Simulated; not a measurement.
# Tl2Br6W, r2SCAN: a self-consistent calculation at fixed positions

Program: an electronic-structure code (development build), plane waves with its own PAW datasets. The cell is a known structure type with other elements put in, then strained and with its atoms displaced. It was generated, and needn't be a real material.

## Input

Lengths are in Å, energies in eV and positions fractional. Keys for the starting density, mixing and convergence are left out.

```yaml
crystal:
  lattice:
    - [0.036787, 5.087832, 5.151303]
    - [5.32445, -0.083765, 5.271855]
    - [5.23029, 5.114223, 0.010396]
  atoms:
    - { symbol: Tl, position: [0.242828, 0.270199, 0.226258] }
    - { symbol: Tl, position: [0.745321, 0.756221, 0.75355] }
    - { symbol: Br, position: [0.765707, 0.224002, 0.245256] }
    - { symbol: Br, position: [0.230023, 0.761638, 0.239157] }
    - { symbol: Br, position: [0.251621, 0.762391, 0.752364] }
    - { symbol: Br, position: [0.752473, 0.226969, 0.771136] }
    - { symbol: Br, position: [0.231253, 0.244618, 0.760477] }
    - { symbol: Br, position: [0.755397, 0.764642, 0.236972] }
    - { symbol: W, position: [0.994787, 0.0044, 0.995261] }
kpoints:
  mp_grid: { grid: [3, 3, 3], shift: [0.0, 0.0, 0.0] }
magnetization:
  spin_polarized: false
scf:
  occupations: { method: tetrahedron }
  lower_state_search: "off"
hamiltonian:
  pseudopotentials: { kind: paw }
  xc: r2scan
basis:
  ecutwfc: 500
```

## Result

- Free energy: -50077.8636 eV per cell, -5564.2071 eV per atom (its zero depends on the PAW datasets)
- Valence electrons: 82
- k-points at the start of the run: 14
- Spin: not polarised

Electrons near each atom are the smooth valence density's integral over a sphere (radii in Å: Tl 1.40, Br 1.40, W 1.40). The spheres may overlap, only waves up to 11 Å⁻¹ are summed, and the values aren't ionic charges.

| Atom | Electrons |
|---|---|
| Tl 1 | 11.08 |
| Tl 2 | 11.08 |
| Br 3 | 6.16 |
| Br 4 | 6.17 |
| Br 5 | 6.12 |
| Br 6 | 6.20 |
| Br 7 | 6.15 |
| Br 8 | 6.15 |
| W 9 | 12.45 |

Long-wave Fourier components of the smooth valence density, as its integral over the cell times exp(-iG·r), in electrons:

| h k l | d, Å | Re | Im |
|---|---|---|---|
| 0 1 0 | 6.122 | 14.0 | -0.11 |
| 1 1 1 | 5.990 | 13.0 | 0.43 |
| 0 0 1 | 5.978 | 15.6 | 0.40 |
| 1 0 0 | 5.936 | 13.8 | 0.41 |
| 0 1 1 | 5.258 | 1.25 | -0.29 |
| 1 1 0 | 5.204 | 1.15 | 1.67 |
| 1 0 1 | 5.142 | 1.43 | -1.52 |
| 1 2 1 | 3.745 | 17.8 | -0.53 |
| 0 1 -1 | 3.697 | 17.4 | -2.87 |
| 1 -1 0 | 3.696 | 17.6 | 3.68 |
| 1 1 2 | 3.657 | 17.4 | 1.88 |
| 1 0 -1 | 3.654 | 17.4 | 0.49 |
| 2 1 1 | 3.620 | 17.4 | -0.29 |
| 0 2 1 | 3.199 | 7.20 | -0.37 |

This state isn't known to be the ground state.
